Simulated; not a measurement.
# MoSe2, a composed functional: a self-consistent calculation at fixed positions

Program: an electronic-structure code (development build), plane waves with its own PAW datasets. The cell is a known structure type with other elements put in, at an estimated volume. It was generated, and needn't be a real material.

## Input

Lengths are in Å, energies in eV and positions fractional. Keys for the starting density, mixing and convergence are left out.

```yaml
crystal:
  lattice:
    - [3.29439065, 0.0, 0.0]
    - [-1.64719532, 2.85302786, 0.0]
    - [0.0, -1.90201527, 6.42951833]
  atoms:
    - { symbol: Mo, position: [0.0, 0.0, 0.0], spin: 2.0 }
    - { symbol: Se, position: [0.2497, 0.4994, 0.7491] }
    - { symbol: Se, position: [0.419, 0.838, 0.257] }
kpoints:
  mp_grid: { grid: [4, 4, 2], shift: [0, 0, 0] }
magnetization:
  spin_polarized: true
scf:
  occupations: { method: fermi_dirac }
hamiltonian:
  pseudopotentials: { kind: paw }
  xc: { exchange: pbesol, correlation: pbesol, exx: { coeff: 0.376 } }
basis:
  ecutwfc: 420
```

## Result

The hybrid ran on the mesh above. Its free energy and density were then corrected to a 6×7×3 mesh, by adding the change that a PBEsol run showed between the two meshes.

- Free energy: -15818.2104 eV per cell, -5272.7368 eV per atom (its zero depends on the PAW datasets)
- Valence electrons: 46
- k-points at the start of the run: 14
- Spin: collinear, with every site's spin moment under 0.01 μB

Electrons near each atom are the smooth valence density's integral over a sphere (radii in Å: Mo 1.40, Se 1.40). The spheres may overlap, only waves up to 11 Å⁻¹ are summed, and the values aren't ionic charges.

| Atom | Electrons |
|---|---|
| Mo 1 | 12.84 |
| Se 2 | 15.25 |
| Se 3 | 15.21 |

Long-wave Fourier components of the smooth valence density, as its integral over the cell times exp(-iG·r), in electrons:

| h k l | d, Å | Re | Im |
|---|---|---|---|
| 0 0 1 | 6.429 | 11.3 | 0.01 |
| 0 0 2 | 3.215 | -14.4 | 0.86 |
| 0 1 -1 | 2.822 | -1.93 | 15.5 |
| 1 0 0 | 2.822 | -1.93 | -15.5 |
| 1 -1 0 | 2.822 | -1.93 | 15.5 |
| 0 1 0 | 2.736 | 2.04 | 8.64 |
| 1 0 -1 | 2.736 | 2.04 | -8.64 |
| 1 -1 1 | 2.736 | 2.04 | 8.64 |
| 0 1 -2 | 2.455 | 11.1 | -8.49 |
| 1 0 1 | 2.455 | 11.1 | 8.49 |
| 1 -1 -1 | 2.455 | 11.1 | -8.49 |
| 0 1 1 | 2.294 | 12.7 | -13.8 |
| 1 0 -2 | 2.294 | 12.7 | 13.8 |
| 1 -1 2 | 2.294 | 12.7 | -13.8 |

This state isn't known to be the ground state.
